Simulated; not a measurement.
# TeK2Br6, r2SCAN: a self-consistent calculation at fixed positions

Program: an electronic-structure code (development build), plane waves with its own PAW datasets. The cell is a known structure type with other elements put in, at an estimated volume. It was generated, and needn't be a real material.

## Input

Lengths are in Å, energies in eV and positions fractional. Keys for the starting density, mixing and convergence are left out.

```yaml
crystal:
  lattice:
    - [0.0, 7.348945, 0.0]
    - [7.348945, 0.0, 0.0]
    - [3.674472, 3.674472, -5.196534]
  atoms:
    - { symbol: Te, position: [0.0, 0.0, 0.0] }
    - { symbol: K, position: [0.25, 0.75, 0.5] }
    - { symbol: K, position: [0.75, 0.25, 0.5] }
    - { symbol: Br, position: [0.25, 0.25, 0.5] }
    - { symbol: Br, position: [0.75, 0.75, 0.5] }
    - { symbol: Br, position: [0.251, 0.251, 0.0] }
    - { symbol: Br, position: [0.251, 0.749, 0.0] }
    - { symbol: Br, position: [0.749, 0.749, 0.0] }
    - { symbol: Br, position: [0.749, 0.251, 0.0] }
kpoints:
  mp_grid: { grid: [3, 3, 4], shift: [0.0, 0.0, 0.0] }
magnetization:
  spin_polarized: false
scf:
  occupations: { method: tetrahedron }
  lower_state_search: "off"
hamiltonian:
  pseudopotentials: { kind: paw }
  xc: r2scan
basis:
  ecutwfc: 500
```

## Result

- Free energy: -26846.7922 eV per cell, -2982.9769 eV per atom (its zero depends on the PAW datasets)
- Valence electrons: 76
- k-points at the start of the run: 14
- Spin: not polarised

Electrons near each atom are the smooth valence density's integral over a sphere (radii in Å: Te 1.40, K 1.40, Br 1.40). The spheres may overlap, only waves up to 11 Å⁻¹ are summed, and the values aren't ionic charges.

| Atom | Electrons |
|---|---|
| Te 1 | 14.00 |
| K 2 | 7.78 |
| K 3 | 7.78 |
| Br 4 | 6.13 |
| Br 5 | 6.13 |
| Br 6 | 6.12 |
| Br 7 | 6.12 |
| Br 8 | 6.12 |
| Br 9 | 6.12 |

Long-wave Fourier components of the smooth valence density, as its integral over the cell times exp(-iG·r), in electrons:

| h k l | d, Å | Re | Im |
|---|---|---|---|
| 0 1 0 | 6.000 | 13.3 | 0.00 |
| 0 1 1 | 6.000 | 13.3 | 0.00 |
| 1 0 0 | 6.000 | 13.3 | 0.00 |
| 1 0 1 | 6.000 | 13.3 | 0.00 |
| 0 0 1 | 5.197 | 9.21 | 0.00 |
| 1 1 1 | 5.197 | 9.21 | 0.00 |
| 1 -1 0 | 5.197 | 9.21 | 0.00 |
| 1 1 2 | 3.675 | 14.5 | 0.00 |
| 1 -1 1 | 3.675 | 14.5 | 0.00 |
| 1 -1 -1 | 3.675 | 14.5 | 0.00 |
| 1 1 0 | 3.675 | 14.5 | 0.00 |
| 0 2 1 | 3.675 | 14.5 | 0.00 |
| 2 0 1 | 3.675 | 14.5 | 0.00 |
| 0 1 2 | 3.134 | 9.48 | 0.00 |

This state isn't known to be the ground state.
